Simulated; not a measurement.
# Cs2Ni6S4, PBE +U: a self-consistent calculation at fixed positions

Program: an electronic-structure code (development build), plane waves with its own PAW datasets. The cell is a known structure type with other elements put in, at an estimated volume. It was generated, and needn't be a real material.

## Input

Lengths are in Å, energies in eV and positions fractional. Keys for the starting density, mixing and convergence are left out.

```yaml
crystal:
  lattice:
    - [0.0, 3.856263, 0.0]
    - [7.24725, -1.928131, 0.0]
    - [3.096273, 0.0, -7.575859]
  atoms:
    - { symbol: Cs, position: [0.1354, 0.2708, 0.9574] }
    - { symbol: Cs, position: [0.8646, 0.7292, 0.0426] }
    - { symbol: Ni, position: [0.5942, 0.1884, 0.3623] }
    - { symbol: Ni, position: [0.4058, 0.8116, 0.6377] }
    - { symbol: Ni, position: [0.689, 0.378, 0.5705] }
    - { symbol: Ni, position: [0.311, 0.622, 0.4295] }
    - { symbol: Ni, position: [0.0609, 0.1218, 0.5968] }
    - { symbol: Ni, position: [0.9391, 0.8782, 0.4032] }
    - { symbol: S, position: [0.477, 0.954, 0.2485] }
    - { symbol: S, position: [0.523, 0.046, 0.7515] }
    - { symbol: S, position: [0.1921, 0.3842, 0.3247] }
    - { symbol: S, position: [0.8079, 0.6158, 0.6753] }
kpoints:
  mp_grid: { grid: [5, 3, 3], shift: [0.5, 0.0, 0.5] }
magnetization:
  spin_polarized: false
scf:
  occupations: { method: fermi_dirac, width: 0.0198 }
  lower_state_search: "off"
hamiltonian:
  pseudopotentials: { kind: paw }
  xc: pbe
  hubbard:
    projectors: all-electron-ortho-atomic
    sites: [{ species: Ni, l: d, u_eff: 5.16 }]
basis:
  ecutwfc: 420
```

## Result

- Free energy: -49979.1356 eV per cell, -4164.9280 eV per atom (its zero depends on the PAW datasets)
- Energy extrapolated to zero smearing: -49979.1267 eV per cell
- Valence electrons: 150
- k-points at the start of the run: 23
- Spin: not polarised

Electrons near each atom are the smooth valence density's integral over a sphere (radii in Å: Cs 1.40, Ni 1.38, S 1.32). The spheres may overlap, only waves up to 11 Å⁻¹ are summed, and the values aren't ionic charges.

| Atom | Electrons |
|---|---|
| Cs 1 | 6.77 |
| Cs 2 | 6.77 |
| Ni 3 | 17.81 |
| Ni 4 | 17.81 |
| Ni 5 | 17.83 |
| Ni 6 | 17.83 |
| Ni 7 | 17.91 |
| Ni 8 | 17.91 |
| S 9 | 5.52 |
| S 10 | 5.52 |
| S 11 | 5.43 |
| S 12 | 5.43 |

Eigenvalues of the Hubbard occupation matrices (for one spin):

- Ni 3 3d: 0.81 0.83 0.95 0.95 0.96
- Ni 4 3d: 0.81 0.83 0.95 0.95 0.96
- Ni 5 3d: 0.77 0.89 0.93 0.96 0.96
- Ni 6 3d: 0.77 0.89 0.93 0.96 0.96
- Ni 7 3d: 0.78 0.89 0.93 0.94 0.97
- Ni 8 3d: 0.78 0.89 0.93 0.94 0.97

Long-wave Fourier components of the smooth valence density, as its integral over the cell times exp(-iG·r), in electrons:

| h k l | d, Å | Re | Im |
|---|---|---|---|
| 0 0 1 | 7.576 | -71.8 | 0.00 |
| 0 1 0 | 6.709 | 13.2 | 0.00 |
| 0 1 1 | 6.356 | -4.33 | 0.00 |
| 0 1 -1 | 4.282 | -4.06 | 0.00 |
| 0 1 2 | 4.012 | -12.6 | 0.00 |
| 0 0 2 | 3.788 | 20.6 | 0.00 |
| 1 0 0 | 3.706 | -7.04 | 0.00 |
| 1 -1 0 | 3.706 | -7.04 | 0.00 |
| 0 2 1 | 3.615 | 1.32 | 0.00 |
| 1 -1 -1 | 3.476 | 9.34 | 0.00 |
| 1 0 1 | 3.476 | 9.34 | 0.00 |
| 0 2 0 | 3.354 | -19.4 | 0.00 |
| 1 0 -1 | 3.200 | 3.96 | 0.00 |
| 1 -1 1 | 3.200 | 3.96 | 0.00 |

This state isn't known to be the ground state.
